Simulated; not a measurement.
# Gd3Pd7P4, PBE: a self-consistent calculation at fixed positions

Program: an electronic-structure code (development build), plane waves with its own PAW datasets. The cell is strained, with displaced atoms. It was generated, and needn't be a real material.

## Input

Lengths are in Å, energies in eV and positions fractional. Keys for the starting density, mixing and convergence are left out.

```yaml
crystal:
  lattice:
    - [0.009721, 3.940277, -0.034464]
    - [7.568534, -1.951484, 0.044123]
    - [-2.168893, 2.030407, -7.858283]
  atoms:
    - { symbol: Gd, position: [0.703593, 0.683786, 0.275636] }
    - { symbol: Gd, position: [0.345663, 0.329533, 0.650103] }
    - { symbol: Gd, position: [0.99575, 0.018983, 0.010885] }
    - { symbol: Pd, position: [0.551577, 0.29423, 0.248934] }
    - { symbol: Pd, position: [0.471308, 0.750392, 0.735773] }
    - { symbol: Pd, position: [0.33639, 0.955439, 0.332474] }
    - { symbol: Pd, position: [0.685426, 0.019581, 0.646109] }
    - { symbol: Pd, position: [0.167656, 0.412081, 0.073525] }
    - { symbol: Pd, position: [0.840911, 0.573751, 0.903107] }
    - { symbol: Pd, position: [0.985962, 0.506636, 0.518588] }
    - { symbol: P, position: [0.312881, 0.748581, 0.069892] }
    - { symbol: P, position: [0.643596, 0.255771, 0.941706] }
    - { symbol: P, position: [0.149397, 0.81705, 0.590439] }
    - { symbol: P, position: [0.907504, 0.189199, 0.384876] }
kpoints:
  mp_grid: { grid: [5, 3, 3], shift: [0.0, 0.0, 0.0] }
magnetization:
  spin_polarized: false
scf:
  occupations: { method: fermi_dirac }
  lower_state_search: "off"
hamiltonian:
  pseudopotentials: { kind: paw }
  xc: pbe
basis:
  ecutwfc: 420
```

## Result

- Free energy: -79819.1682 eV per cell, -5701.3692 eV per atom (its zero depends on the PAW datasets)
- Energy extrapolated to zero smearing: -79817.8822 eV per cell
- Valence electrons: 200
- k-points at the start of the run: 23
- Spin: not polarised

Electrons near each atom are the smooth valence density's integral over a sphere (radii in Å: Gd 1.40, Pd 1.40, P 1.39). The spheres may overlap, only waves up to 11 Å⁻¹ are summed, and the values aren't ionic charges.

| Atom | Electrons |
|---|---|
| Gd 1 | 16.06 |
| Gd 2 | 15.97 |
| Gd 3 | 15.93 |
| Pd 4 | 17.52 |
| Pd 5 | 17.64 |
| Pd 6 | 17.55 |
| Pd 7 | 17.57 |
| Pd 8 | 17.60 |
| Pd 9 | 17.43 |
| Pd 10 | 17.58 |
| P 11 | 4.94 |
| P 12 | 4.91 |
| P 13 | 5.10 |
| P 14 | 4.83 |

Long-wave Fourier components of the smooth valence density, as its integral over the cell times exp(-iG·r), in electrons:

| h k l | d, Å | Re | Im |
|---|---|---|---|
| 0 0 1 | 7.832 | -2.58 | -2.09 |
| 0 1 0 | 7.291 | -12.8 | 1.22 |
| 0 1 -1 | 6.246 | 3.04 | -0.07 |
| 0 1 1 | 4.736 | -17.1 | -2.51 |
| 0 1 -2 | 3.921 | 8.32 | -13.9 |
| 0 0 2 | 3.916 | -9.65 | -15.3 |
| 1 -1 1 | 3.764 | -4.22 | -3.24 |
| 1 0 0 | 3.751 | -8.02 | 4.51 |
| 0 2 -1 | 3.712 | -5.95 | -10.7 |
| 1 0 1 | 3.659 | 13.3 | 1.24 |
| 0 2 0 | 3.645 | 15.3 | 9.64 |
| 1 -1 0 | 3.617 | -3.36 | -0.73 |
| 1 -1 2 | 3.205 | 28.9 | -1.96 |
| 1 0 -1 | 3.162 | 21.4 | 0.25 |

This state isn't known to be the ground state.
